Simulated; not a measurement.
# Pb2F2Cl2, r2SCAN0: a self-consistent calculation at fixed positions

Program: an electronic-structure code (development build), plane waves with its own PAW datasets. The cell matches entry 1536802 of the Crystallography Open Database, at 0.983 times its volume per atom.

## Input

Lengths are in Å, energies in eV and positions fractional. Keys for the starting density, mixing and convergence are left out.

```yaml
crystal:
  lattice:
    - [4.083337, 0.0, 0.0]
    - [0.0, 4.083337, 0.0]
    - [0.0, 0.0, 7.186164]
  atoms:
    - { symbol: Pb, position: [0.25, 0.25, 0.2055] }
    - { symbol: Pb, position: [0.75, 0.75, 0.7945] }
    - { symbol: F, position: [0.75, 0.25, 0.0] }
    - { symbol: F, position: [0.25, 0.75, 0.0] }
    - { symbol: Cl, position: [0.25, 0.25, 0.6485] }
    - { symbol: Cl, position: [0.75, 0.75, 0.3515] }
kpoints:
  mp_grid: { grid: [3, 3, 2], shift: [0, 0, 0] }
magnetization:
  spin_polarized: false
scf:
  occupations: { method: fermi_dirac }
hamiltonian:
  pseudopotentials: { kind: paw }
  xc: r2scan0
basis:
  ecutwfc: 500
```

## Result

The hybrid ran on the mesh above. Its free energy and density were then corrected to a 5×5×3 mesh, by adding the change that an r2SCAN run showed between the two meshes.

- Free energy: -27628.0512 eV per cell, -4604.6752 eV per atom (its zero depends on the PAW datasets)
- Valence electrons: 56
- k-points at the start of the run: 6
- Spin: not polarised

Electrons near each atom are the smooth valence density's integral over a sphere (radii in Å: Pb 1.40, F 0.96, Cl 1.28). The spheres may overlap, only waves up to 11 Å⁻¹ are summed, and the values aren't ionic charges.

| Atom | Electrons |
|---|---|
| Pb 1 | 11.70 |
| Pb 2 | 11.70 |
| F 3 | 6.75 |
| F 4 | 6.75 |
| Cl 5 | 6.24 |
| Cl 6 | 6.24 |

Long-wave Fourier components of the smooth valence density, as its integral over the cell times exp(-iG·r), in electrons:

| h k l | d, Å | Re | Im |
|---|---|---|---|
| 0 0 1 | 7.186 | 12.7 | 0.00 |
| 0 0 2 | 3.593 | -5.36 | 0.00 |
| 0 1 1 | 3.550 | -9.57 | 0.00 |
| 0 1 -1 | 3.550 | 9.57 | 0.00 |
| 1 0 1 | 3.550 | -9.57 | 0.00 |
| 1 0 -1 | 3.550 | 9.57 | 0.00 |
| 1 1 0 | 2.887 | -10.2 | 0.00 |
| 1 -1 0 | 2.887 | 10.2 | 0.00 |
| 0 1 2 | 2.697 | -12.7 | 0.00 |
| 0 1 -2 | 2.697 | 12.7 | 0.00 |
| 1 0 2 | 2.697 | -12.7 | 0.00 |
| 1 0 -2 | 2.697 | 12.7 | 0.00 |
| 1 1 1 | 2.679 | 10.3 | 0.00 |
| 1 1 -1 | 2.679 | 10.3 | 0.00 |

This state isn't known to be the ground state.
